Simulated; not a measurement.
# Pt3Zn3Ba2O4, a composed functional: a self-consistent calculation at fixed positions

Program: an electronic-structure code (development build), plane waves with its own PAW datasets. The cell is a stack of two films. It was generated, and needn't be a real material.

## Input

Lengths are in Å, energies in eV and positions fractional. Keys for the starting density, mixing and convergence are left out.

```yaml
crystal:
  lattice:
    - [3.723443, 0.046537, 0.003604]
    - [-0.049972, -3.959282, 0.013096]
    - [0.013209, -0.044703, 13.467897]
  atoms:
    - { symbol: Pt, position: [0.607026, 0.011489, 0.078478] }
    - { symbol: Pt, position: [0.593342, 0.484078, 0.223823] }
    - { symbol: Pt, position: [0.600568, 0.984113, 0.376735] }
    - { symbol: Zn, position: [0.106444, 0.500756, 0.066501] }
    - { symbol: Zn, position: [0.055135, 0.99241, 0.217331] }
    - { symbol: Zn, position: [0.124374, 0.536238, 0.381681] }
    - { symbol: Ba, position: [0.457375, 0.767668, 0.594689] }
    - { symbol: Ba, position: [0.955173, 0.249206, 0.846269] }
    - { symbol: O, position: [0.918937, 0.224319, 0.525308] }
    - { symbol: O, position: [0.4646, 0.75901, 0.778581] }
    - { symbol: O, position: [0.879537, 0.256445, 0.638884] }
    - { symbol: O, position: [0.449373, 0.743378, 0.904775] }
kpoints:
  mp_grid: { grid: [5, 5, 2], shift: [0.5, 0.5, 0.5] }
magnetization:
  spin_polarized: false
scf:
  occupations: { method: fermi_dirac }
  lower_state_search: "off"
hamiltonian:
  pseudopotentials: { kind: paw }
  xc: { exchange: { pbe: 0.2, rpw86: 0.8 }, correlation: pbe }
basis:
  ecutwfc: 420
```

## Result

- Free energy: -62062.1287 eV per cell, -5171.8441 eV per atom (its zero depends on the PAW datasets)
- Energy extrapolated to zero smearing: -62062.0989 eV per cell
- Valence electrons: 134
- k-points at the start of the run: 25
- Spin: not polarised

Electrons near each atom are the smooth valence density's integral over a sphere (radii in Å: Pt 1.40, Zn 1.40, Ba 1.40, O 0.95). The spheres may overlap, only waves up to 11 Å⁻¹ are summed, and the values aren't ionic charges.

| Atom | Electrons |
|---|---|
| Pt 1 | 16.95 |
| Pt 2 | 16.98 |
| Pt 3 | 16.91 |
| Zn 4 | 11.24 |
| Zn 5 | 11.44 |
| Zn 6 | 11.30 |
| Ba 7 | 7.46 |
| Ba 8 | 7.38 |
| O 9 | 5.57 |
| O 10 | 5.52 |
| O 11 | 5.62 |
| O 12 | 5.47 |

Long-wave Fourier components of the smooth valence density, as its integral over the cell times exp(-iG·r), in electrons:

| h k l | d, Å | Re | Im |
|---|---|---|---|
| 0 0 1 | 13.468 | 4.12 | -34.4 |
| 0 0 2 | 6.734 | -6.54 | -4.16 |
| 0 0 3 | 4.489 | -0.61 | -8.52 |
| 0 1 0 | 3.958 | 5.25 | 1.85 |
| 0 1 1 | 3.804 | -1.86 | 1.53 |
| 0 1 -1 | 3.791 | -0.36 | 3.88 |
| 1 0 0 | 3.723 | -10.1 | 10.4 |
| 1 0 1 | 3.590 | 0.15 | 0.92 |
| 1 0 -1 | 3.586 | -9.03 | -5.92 |
| 0 1 2 | 3.422 | -4.66 | -3.11 |
| 0 1 -2 | 3.402 | 12.4 | -2.42 |
| 0 0 4 | 3.367 | -17.4 | -10.6 |
| 1 0 2 | 3.261 | 10.4 | -6.22 |
| 1 0 -2 | 3.255 | -1.13 | 1.82 |

This state isn't known to be the ground state.
